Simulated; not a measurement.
# Rh5Hf, PBE: a self-consistent calculation at fixed positions

Program: an electronic-structure code (development build), plane waves with its own PAW datasets. The cell is a known structure type with other elements put in, then strained and with its atoms displaced. It was generated, and needn't be a real material.

## Input

Lengths are in Å, energies in eV and positions fractional. Keys for the starting density, mixing and convergence are left out.

```yaml
crystal:
  lattice:
    - [5.088212, -0.009527, 0.02515]
    - [-2.552356, 4.344515, -0.054239]
    - [0.020607, -0.03942, 4.101522]
  atoms:
    - { symbol: Rh, position: [0.341882, 0.64334, 0.982538] }
    - { symbol: Rh, position: [0.644033, 0.288818, 0.949416] }
    - { symbol: Hf, position: [0.958618, 0.944537, 0.015843] }
    - { symbol: Rh, position: [0.497135, 0.968514, 0.545621] }
    - { symbol: Rh, position: [0.523773, 0.494281, 0.493725] }
    - { symbol: Rh, position: [0.983526, 0.485792, 0.511174] }
kpoints:
  mp_grid: { grid: [4, 4, 5], shift: [0.5, 0.0, 0.5] }
magnetization:
  spin_polarized: false
scf:
  occupations: { method: fermi_dirac }
  lower_state_search: "off"
hamiltonian:
  pseudopotentials: { kind: paw }
  xc: pbe
basis:
  ecutwfc: 420
```

## Result

- Free energy: -47734.3171 eV per cell, -7955.7195 eV per atom (its zero depends on the PAW datasets)
- Energy extrapolated to zero smearing: -47734.2296 eV per cell
- Valence electrons: 111
- k-points at the start of the run: 40
- Spin: not polarised

Electrons near each atom are the smooth valence density's integral over a sphere (radii in Å: Rh 1.40, Hf 1.40). The spheres may overlap, only waves up to 11 Å⁻¹ are summed, and the values aren't ionic charges.

| Atom | Electrons |
|---|---|
| Rh 1 | 16.79 |
| Rh 2 | 17.04 |
| Hf 3 | 23.79 |
| Rh 4 | 17.09 |
| Rh 5 | 16.84 |
| Rh 6 | 16.79 |

Long-wave Fourier components of the smooth valence density, as its integral over the cell times exp(-iG·r), in electrons:

| h k l | d, Å | Re | Im |
|---|---|---|---|
| 1 -1 0 | 4.396 | -5.19 | 0.04 |
| 1 0 0 | 4.382 | -8.86 | 7.89 |
| 0 1 0 | 4.339 | -5.64 | 5.64 |
| 0 0 1 | 4.101 | 7.18 | 7.61 |
| 1 -1 1 | 3.026 | 18.6 | -7.49 |
| 0 1 -1 | 3.009 | 16.0 | 4.24 |
| 1 0 -1 | 2.996 | 15.9 | 7.24 |
| 1 0 1 | 2.993 | 13.5 | -5.22 |
| 1 -1 -1 | 2.972 | 16.9 | 9.08 |
| 0 1 1 | 2.952 | 20.5 | 3.14 |
| 2 -1 0 | 2.544 | 24.2 | 0.82 |
| 1 -2 0 | 2.519 | 22.2 | -8.48 |
| 1 1 0 | 2.511 | 20.7 | 8.45 |
| 2 -2 0 | 2.198 | 27.0 | -4.77 |

This state isn't known to be the ground state.
